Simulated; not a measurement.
# H8Na2Ga2, r2SCAN: a self-consistent calculation at fixed positions

Program: an electronic-structure code (development build), plane waves with its own PAW datasets. The cell is a known structure type with other elements put in, at an estimated volume, with no exact symmetry. It was generated, and needn't be a real material.

## Input

Lengths are in Å, energies in eV and positions fractional. Keys for the starting density, mixing and convergence are left out.

```yaml
crystal:
  lattice:
    - [3.31197643, 3.12955693, 0.10651851]
    - [3.37997322, -3.20351865, 0.04132595]
    - [-0.14830162, -0.07113083, -6.98908906]
  atoms:
    - { symbol: H, position: [0.207219, 0.206526, 0.751961] }
    - { symbol: H, position: [0.803691, 0.813639, 0.26521] }
    - { symbol: H, position: [0.208947, 0.177266, 0.25949] }
    - { symbol: H, position: [0.823242, 0.831302, 0.744604] }
    - { symbol: H, position: [0.693663, 0.287812, 0.582431] }
    - { symbol: H, position: [0.284656, 0.690179, 0.066272] }
    - { symbol: H, position: [0.310833, 0.677706, 0.417751] }
    - { symbol: H, position: [0.692021, 0.285573, 0.923899] }
    - { symbol: Na, position: [0.357796, 0.647017, 0.767876] }
    - { symbol: Na, position: [0.666574, 0.361805, 0.244449] }
    - { symbol: Ga, position: [0.835673, 0.158721, 0.759878] }
    - { symbol: Ga, position: [0.158877, 0.837333, 0.232914] }
kpoints:
  mp_grid: { grid: [4, 4, 3], shift: [0.5, 0.5, 0.5] }
magnetization:
  spin_polarized: false
scf:
  occupations: { method: fermi_dirac, width: 0.0713 }
  lower_state_search: "off"
hamiltonian:
  pseudopotentials: { kind: paw }
  xc: r2scan
basis:
  ecutwfc: 500
```

## Result

- Free energy: -10686.7122 eV per cell, -890.5594 eV per atom (its zero depends on the PAW datasets)
- Energy extrapolated to zero smearing: -10686.7122 eV per cell
- Valence electrons: 52
- k-points at the start of the run: 24
- Spin: not polarised

Electrons near each atom are the smooth valence density's integral over a sphere (radii in Å: H 0.66, Na 1.40, Ga 1.40). The spheres may overlap, only waves up to 11 Å⁻¹ are summed, and the values aren't ionic charges.

| Atom | Electrons |
|---|---|
| H 1 | 0.66 |
| H 2 | 0.67 |
| H 3 | 0.68 |
| H 4 | 0.72 |
| H 5 | 0.73 |
| H 6 | 0.76 |
| H 7 | 0.69 |
| H 8 | 0.77 |
| Na 9 | 8.22 |
| Na 10 | 8.22 |
| Ga 11 | 12.78 |
| Ga 12 | 12.62 |

Long-wave Fourier components of the smooth valence density, as the integral over the cell of the density times exp(-iG·r), in electrons:

| h k l | d, Å | Re | Im |
|---|---|---|---|
| 0 0 1 | 6.983 | 3.07 | 0.07 |
| 0 1 0 | 4.649 | 2.38 | 0.22 |
| 1 0 0 | 4.546 | 2.89 | 0.72 |
| 0 1 -1 | 3.897 | -7.38 | 0.19 |
| 1 0 -1 | 3.891 | 7.24 | 0.18 |
| 0 1 1 | 3.844 | 7.80 | 1.46 |
| 1 0 1 | 3.734 | -6.41 | -1.98 |
| 0 0 2 | 3.491 | -34.4 | 0.49 |
| 1 1 0 | 3.343 | 33.7 | -0.22 |
| 1 -1 0 | 3.165 | -11.5 | 0.24 |
| 1 1 -1 | 3.068 | 3.99 | -0.17 |
| 1 1 1 | 2.965 | 1.30 | 0.20 |
| 1 -1 -1 | 2.906 | 26.6 | -0.43 |
| 1 -1 1 | 2.860 | -28.7 | 0.50 |

This state isn't known to be the ground state.
